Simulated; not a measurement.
# CdIn4S8, a composed functional: a self-consistent calculation at fixed positions

Program: an electronic-structure code (development build), plane waves with its own PAW datasets. The cell is a crystal's, with a point defect. It was generated, and needn't be a real material.

## Input

Lengths are in Å, energies in eV and positions fractional. Keys for the starting density, mixing and convergence are left out.

```yaml
crystal:
  lattice:
    - [-0.037544, 5.452803, 5.417665]
    - [5.467178, -0.04776, 5.427882]
    - [5.449647, 5.445489, -0.03023]
  atoms:
    - { symbol: Cd, position: [0.003909, 0.004652, 0.000595] }
    - { symbol: In, position: [0.631076, 0.618368, 0.622995] }
    - { symbol: In, position: [0.114536, 0.63175, 0.627] }
    - { symbol: In, position: [0.633526, 0.624651, 0.11241] }
    - { symbol: In, position: [0.625209, 0.121806, 0.625249] }
    - { symbol: S, position: [0.379296, 0.393854, 0.379581] }
    - { symbol: S, position: [0.410843, 0.862876, 0.857865] }
    - { symbol: S, position: [0.385801, 0.385883, 0.837696] }
    - { symbol: S, position: [0.86987, 0.40768, 0.869167] }
    - { symbol: S, position: [0.848268, 0.388762, 0.38563] }
    - { symbol: S, position: [0.870392, 0.85842, 0.866802] }
    - { symbol: S, position: [0.385973, 0.843308, 0.390093] }
    - { symbol: S, position: [0.866676, 0.846336, 0.41729] }
kpoints:
  mp_grid: { grid: [3, 3, 3], shift: [0.0, 0.0, 0.0] }
magnetization:
  spin_polarized: false
scf:
  occupations: { method: gaussian, width: 0.059 }
  lower_state_search: "off"
hamiltonian:
  pseudopotentials: { kind: paw }
  xc:
    exchange: { pbe: { weight: 1.0, kappa: 1.073, mu: 0.112 } }
    correlation: { pbe: { weight: 1.0, beta: 0.0683 } }
basis:
  ecutwfc: 420
```

## Result

- Free energy: -37236.4275 eV per cell, -2864.3406 eV per atom (its zero depends on the PAW datasets)
- Energy extrapolated to zero smearing: -37236.4052 eV per cell
- Valence electrons: 120
- k-points at the start of the run: 14
- Spin: not polarised

Electrons near each atom are the smooth valence density's integral over a sphere (radii in Å: Cd 1.40, In 1.40, S 1.32). The spheres may overlap, only waves up to 11 Å⁻¹ are summed, and the values aren't ionic charges.

| Atom | Electrons |
|---|---|
| Cd 1 | 18.65 |
| In 2 | 11.48 |
| In 3 | 11.49 |
| In 4 | 11.44 |
| In 5 | 11.39 |
| S 6 | 5.11 |
| S 7 | 5.31 |
| S 8 | 5.16 |
| S 9 | 5.35 |
| S 10 | 5.16 |
| S 11 | 5.32 |
| S 12 | 5.13 |
| S 13 | 5.34 |

Long-wave Fourier components of the smooth valence density, as its integral over the cell times exp(-iG·r), in electrons:

| h k l | d, Å | Re | Im |
|---|---|---|---|
| 0 1 0 | 6.337 | -1.40 | 18.9 |
| 1 0 0 | 6.321 | 1.09 | 18.9 |
| 0 0 1 | 6.310 | -0.32 | 19.4 |
| 1 1 1 | 6.263 | -0.10 | -19.5 |
| 0 1 1 | 5.477 | 16.1 | -0.63 |
| 1 0 1 | 5.473 | 16.2 | -0.39 |
| 1 1 0 | 5.438 | 15.4 | -1.02 |
| 1 -1 0 | 3.891 | 15.9 | -2.09 |
| 0 1 -1 | 3.872 | 16.2 | -0.90 |
| 1 0 -1 | 3.866 | 16.2 | 0.00 |
| 1 1 2 | 3.852 | 15.9 | -2.80 |
| 1 2 1 | 3.852 | 15.9 | -1.30 |
| 2 1 1 | 3.843 | 15.7 | -1.91 |
| 1 -1 1 | 3.313 | 26.0 | -9.91 |

This state isn't known to be the ground state.
